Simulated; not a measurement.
# TeIBi, BLYP: a self-consistent calculation at fixed positions

Program: an electronic-structure code (development build), plane waves with its own PAW datasets. The cell matches entry 1523008 of the Crystallography Open Database, at 1.019 times its volume per atom.

## Input

Lengths are in Å, energies in eV and positions fractional. Keys for the starting density, mixing and convergence are left out.

```yaml
crystal:
  lattice:
    - [4.37319133, 0.0, 0.0]
    - [-2.18659566, 3.7872984, 0.0]
    - [0.0, 0.0, 6.87776409]
  atoms:
    - { symbol: Te, position: [0.6667, 0.3333, 0.4227] }
    - { symbol: I, position: [0.3333, 0.6667, 0.7214] }
    - { symbol: Bi, position: [0.0, 0.0, 0.0] }
kpoints:
  mp_grid: { grid: [5, 5, 3], shift: [0.0, 0.0, 0.0] }
magnetization:
  spin_polarized: false
scf:
  occupations: { method: fermi_dirac, width: 0.0453 }
  lower_state_search: "off"
hamiltonian:
  pseudopotentials: { kind: paw }
  xc: blyp
basis:
  ecutwfc: 420
```

## Result

- Free energy: -26951.8971 eV per cell, -8983.9657 eV per atom (its zero depends on the PAW datasets)
- Energy extrapolated to zero smearing: -26951.8942 eV per cell
- Valence electrons: 48
- k-points at the start of the run: 24
- Spin: not polarised

Electrons near each atom are the smooth valence density's integral over a sphere (radii in Å: Te 1.40, I 1.40, Bi 1.40). The spheres may overlap, only waves up to 11 Å⁻¹ are summed, and the values aren't ionic charges.

| Atom | Electrons |
|---|---|
| Te 1 | 13.99 |
| I 2 | 15.00 |
| Bi 3 | 12.65 |

Long-wave Fourier components of the smooth valence density, as its integral over the cell times exp(-iG·r), in electrons:

| h k l | d, Å | Re | Im |
|---|---|---|---|
| 0 0 1 | 6.878 | -2.41 | 8.12 |
| 0 1 0 | 3.787 | -1.87 | 0.67 |
| 1 0 0 | 3.787 | -1.87 | -0.67 |
| 1 -1 0 | 3.787 | -1.88 | 0.67 |
| 0 0 2 | 3.439 | 4.35 | 4.84 |
| 0 1 1 | 3.318 | 0.69 | 3.14 |
| 0 1 -1 | 3.318 | 27.6 | 9.12 |
| 1 0 1 | 3.318 | 27.6 | -9.12 |
| 1 0 -1 | 3.318 | 0.69 | -3.14 |
| 1 -1 1 | 3.318 | 0.70 | 3.14 |
| 1 -1 -1 | 3.318 | 27.6 | 9.12 |
| 0 1 2 | 2.546 | 16.5 | -12.7 |
| 0 1 -2 | 2.546 | -0.03 | -9.18 |
| 1 0 2 | 2.546 | -0.03 | 9.18 |

This state isn't known to be the ground state.
